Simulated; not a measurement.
# BaP2Ti2, a composed functional: a self-consistent calculation at fixed positions

Program: an electronic-structure code (development build), plane waves with its own PAW datasets. The cell is a known structure type with other elements put in, then strained and with its atoms displaced. It was generated, and needn't be a real material.

## Input

Lengths are in Å, energies in eV and positions fractional. Keys for the starting density, mixing and convergence are left out.

```yaml
crystal:
  lattice:
    - [-0.06655, 4.027316, 0.028048]
    - [4.14112, -0.06655, 0.080779]
    - [1.906612, 1.935011, -6.803214]
  atoms:
    - { symbol: Ba, position: [0.000719, 0.006273, 0.004133] }
    - { symbol: P, position: [0.363824, 0.356728, 0.290055] }
    - { symbol: P, position: [0.643614, 0.63533, 0.710795] }
    - { symbol: Ti, position: [0.738822, 0.241692, 0.504518] }
    - { symbol: Ti, position: [0.243583, 0.749256, 0.504836] }
kpoints:
  mp_grid: { grid: [5, 5, 3], shift: [0.5, 0.0, 0.5] }
magnetization:
  spin_polarized: false
scf:
  occupations: { method: gaussian, width: 0.1907 }
  lower_state_search: "off"
hamiltonian:
  pseudopotentials: { kind: paw }
  xc: { exchange: b88, correlation: pbe }
basis:
  ecutwfc: 420
```

## Result

- Free energy: -12506.4151 eV per cell, -2501.2830 eV per atom (its zero depends on the PAW datasets)
- Energy extrapolated to zero smearing: -12506.3721 eV per cell
- Valence electrons: 44
- k-points at the start of the run: 38
- Spin: not polarised

Electrons near each atom are the smooth valence density's integral over a sphere (radii in Å: Ba 1.40, P 1.39, Ti 1.40). The spheres may overlap, only waves up to 11 Å⁻¹ are summed, and the values aren't ionic charges.

| Atom | Electrons |
|---|---|
| Ba 1 | 7.36 |
| P 2 | 4.68 |
| P 3 | 4.72 |
| Ti 4 | 11.05 |
| Ti 5 | 11.05 |

Long-wave Fourier components of the smooth valence density, as its integral over the cell times exp(-iG·r), in electrons:

| h k l | d, Å | Re | Im |
|---|---|---|---|
| 0 0 1 | 6.853 | -15.7 | 0.43 |
| 0 1 0 | 4.004 | 1.87 | -0.30 |
| 0 1 1 | 3.919 | 1.28 | -0.41 |
| 1 0 0 | 3.878 | 1.18 | 0.04 |
| 1 0 1 | 3.847 | 1.99 | -0.06 |
| 0 0 2 | 3.427 | 16.1 | -1.16 |
| 0 1 -1 | 3.128 | 6.89 | 0.03 |
| 1 0 -1 | 3.042 | 7.04 | 0.01 |
| 0 1 2 | 3.009 | 7.13 | -0.25 |
| 1 0 2 | 2.999 | 6.44 | -0.29 |
| 1 -1 0 | 2.934 | -7.39 | -0.45 |
| 1 1 1 | 2.839 | -7.44 | -0.98 |
| 1 -1 1 | 2.714 | 15.5 | 0.04 |
| 1 -1 -1 | 2.681 | 15.3 | 0.95 |

This state isn't known to be the ground state.
